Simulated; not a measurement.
# Sr4Zn4Sb6, a composed functional: a self-consistent calculation at fixed positions

Program: an electronic-structure code (development build), plane waves with its own PAW datasets. The cell is a known structure type with other elements put in, at an estimated volume. It was generated, and needn't be a real material.

## Input

Lengths are in Å, energies in eV and positions fractional. Keys for the starting density, mixing and convergence are left out.

```yaml
crystal:
  lattice:
    - [0.0, 4.497432, 0.0]
    - [8.526965, -2.248716, 0.0]
    - [-1.087025, 2.248716, -10.138998]
  atoms:
    - { symbol: Sr, position: [0.26694, 0.86979, 0.33591] }
    - { symbol: Sr, position: [0.73306, 0.13021, 0.66409] }
    - { symbol: Sr, position: [0.39248, 0.73675, 0.95179] }
    - { symbol: Sr, position: [0.60752, 0.26325, 0.04821] }
    - { symbol: Zn, position: [0.03802, 0.76172, 0.68568] }
    - { symbol: Zn, position: [0.96198, 0.23828, 0.31432] }
    - { symbol: Zn, position: [0.4113, 0.4737, 0.6511] }
    - { symbol: Zn, position: [0.5887, 0.5263, 0.3489] }
    - { symbol: Sb, position: [0.07517, 0.02567, 0.87533] }
    - { symbol: Sb, position: [0.92483, 0.97433, 0.12467] }
    - { symbol: Sb, position: [0.15194, 0.50662, 0.20274] }
    - { symbol: Sb, position: [0.84806, 0.49338, 0.79726] }
    - { symbol: Sb, position: [0.3892, 0.23654, 0.45814] }
    - { symbol: Sb, position: [0.6108, 0.76346, 0.54186] }
kpoints:
  mp_grid: { grid: [4, 2, 2], shift: [0.0, 0.5, 0.0] }
magnetization:
  spin_polarized: false
scf:
  occupations: { method: gaussian, width: 0.0402 }
  lower_state_search: "off"
hamiltonian:
  pseudopotentials: { kind: paw }
  xc:
    exchange: { pbe: { weight: 1.0, kappa: 1.037, mu: 0.2296 } }
    correlation: lda
basis:
  ecutwfc: 420
```

## Result

- Free energy: -67163.9853 eV per cell, -4797.4275 eV per atom (its zero depends on the PAW datasets)
- Energy extrapolated to zero smearing: -67163.9848 eV per cell
- Valence electrons: 178
- k-points at the start of the run: 8
- Spin: not polarised

Electrons near each atom are the smooth valence density's integral over a sphere (radii in Å: Sr 1.40, Zn 1.40, Sb 1.40). The spheres may overlap, only waves up to 11 Å⁻¹ are summed, and the values aren't ionic charges.

| Atom | Electrons |
|---|---|
| Sr 1 | 8.10 |
| Sr 2 | 8.10 |
| Sr 3 | 8.05 |
| Sr 4 | 8.05 |
| Zn 5 | 11.27 |
| Zn 6 | 11.27 |
| Zn 7 | 11.25 |
| Zn 8 | 11.25 |
| Sb 9 | 13.37 |
| Sb 10 | 13.37 |
| Sb 11 | 13.34 |
| Sb 12 | 13.34 |
| Sb 13 | 13.37 |
| Sb 14 | 13.37 |

Long-wave Fourier components of the smooth valence density, as its integral over the cell times exp(-iG·r), in electrons:

| h k l | d, Å | Re | Im |
|---|---|---|---|
| 0 0 1 | 10.139 | -13.4 | 0.00 |
| 0 1 0 | 8.478 | -8.20 | 0.00 |
| 0 1 -1 | 6.875 | 28.3 | 0.00 |
| 0 1 1 | 6.188 | -1.01 | 0.00 |
| 0 0 2 | 5.069 | -15.1 | 0.00 |
| 0 1 -2 | 4.571 | 10.2 | 0.00 |
| 1 0 0 | 4.275 | 6.95 | 0.00 |
| 1 -1 1 | 4.275 | 6.95 | 0.00 |
| 0 2 0 | 4.239 | 7.49 | 0.00 |
| 1 0 1 | 4.227 | 18.2 | 0.00 |
| 1 -1 0 | 4.227 | 18.2 | 0.00 |
| 0 1 2 | 4.160 | 31.8 | 0.00 |
| 0 2 -1 | 4.069 | 22.4 | 0.00 |
| 0 2 1 | 3.771 | 32.1 | 0.00 |

This state isn't known to be the ground state.
